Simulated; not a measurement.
# Sb2Se2, PBE0 with spin-orbit coupling: a self-consistent calculation at fixed positions

Program: an electronic-structure code (development build), plane waves with its own PAW datasets. The cell is a known structure type with other elements put in, at an estimated volume. It was generated, and needn't be a real material.

## Input

Lengths are in Å, energies in eV and positions fractional. Keys for the starting density, mixing and convergence are left out.

```yaml
crystal:
  lattice:
    - [4.504877, 0.0, 0.0]
    - [-2.252438, 3.901343, 0.0]
    - [0.0, 0.0, 6.300299]
  atoms:
    - { symbol: Sb, position: [0.3333, 0.6667, 0.25] }
    - { symbol: Sb, position: [0.6666, 0.3333, 0.75] }
    - { symbol: Se, position: [0.0, 0.0, 0.0] }
    - { symbol: Se, position: [0.0, 0.0, 0.5] }
kpoints:
  mp_grid: { grid: [3, 3, 2], shift: [0, 0, 0] }
magnetization:
  noncollinear: true
  spin_orbit: true
scf:
  occupations: { method: fermi_dirac }
hamiltonian:
  pseudopotentials: { kind: paw_fr }
  xc: pbe0
basis:
  ecutwfc: 420
```

## Result

The hybrid ran on the mesh above. Its free energy and density were then corrected to a 5×5×3 mesh, by adding the change that a PBE run showed between the two meshes.

- Free energy: -23909.2291 eV per cell, -5977.3073 eV per atom (its zero depends on the PAW datasets)
- Valence electrons: 62
- k-points at the start of the run: 8
- Spin: spinor wavefunctions, with every site's spin moment under 0.01 μB

Electrons near each atom are the smooth valence density's integral over a sphere (radii in Å: Sb 1.40, Se 1.40). The spheres may overlap, only waves up to 11 Å⁻¹ are summed, and the values aren't ionic charges.

| Atom | Electrons |
|---|---|
| Sb 1 | 12.87 |
| Sb 2 | 12.87 |
| Se 3 | 14.86 |
| Se 4 | 14.86 |

Long-wave Fourier components of the smooth valence density, as its integral over the cell times exp(-iG·r), in electrons:

| h k l | d, Å | Re | Im |
|---|---|---|---|
| 0 1 0 | 3.901 | 14.4 | 0.00 |
| 1 0 0 | 3.901 | 14.4 | 0.00 |
| 1 -1 0 | 3.901 | 14.4 | 0.00 |
| 0 1 1 | 3.317 | 16.5 | 0.00 |
| 0 1 -1 | 3.317 | -16.5 | 0.00 |
| 1 0 1 | 3.317 | -16.5 | -0.01 |
| 1 0 -1 | 3.317 | 16.5 | 0.01 |
| 1 -1 1 | 3.317 | 16.5 | 0.01 |
| 1 -1 -1 | 3.317 | -16.5 | -0.01 |
| 0 0 2 | 3.150 | 4.08 | 0.00 |
| 0 1 2 | 2.451 | 26.0 | 0.00 |
| 0 1 -2 | 2.451 | 26.0 | 0.00 |
| 1 0 2 | 2.451 | 25.9 | 0.00 |
| 1 0 -2 | 2.451 | 25.9 | 0.00 |

This state isn't known to be the ground state.
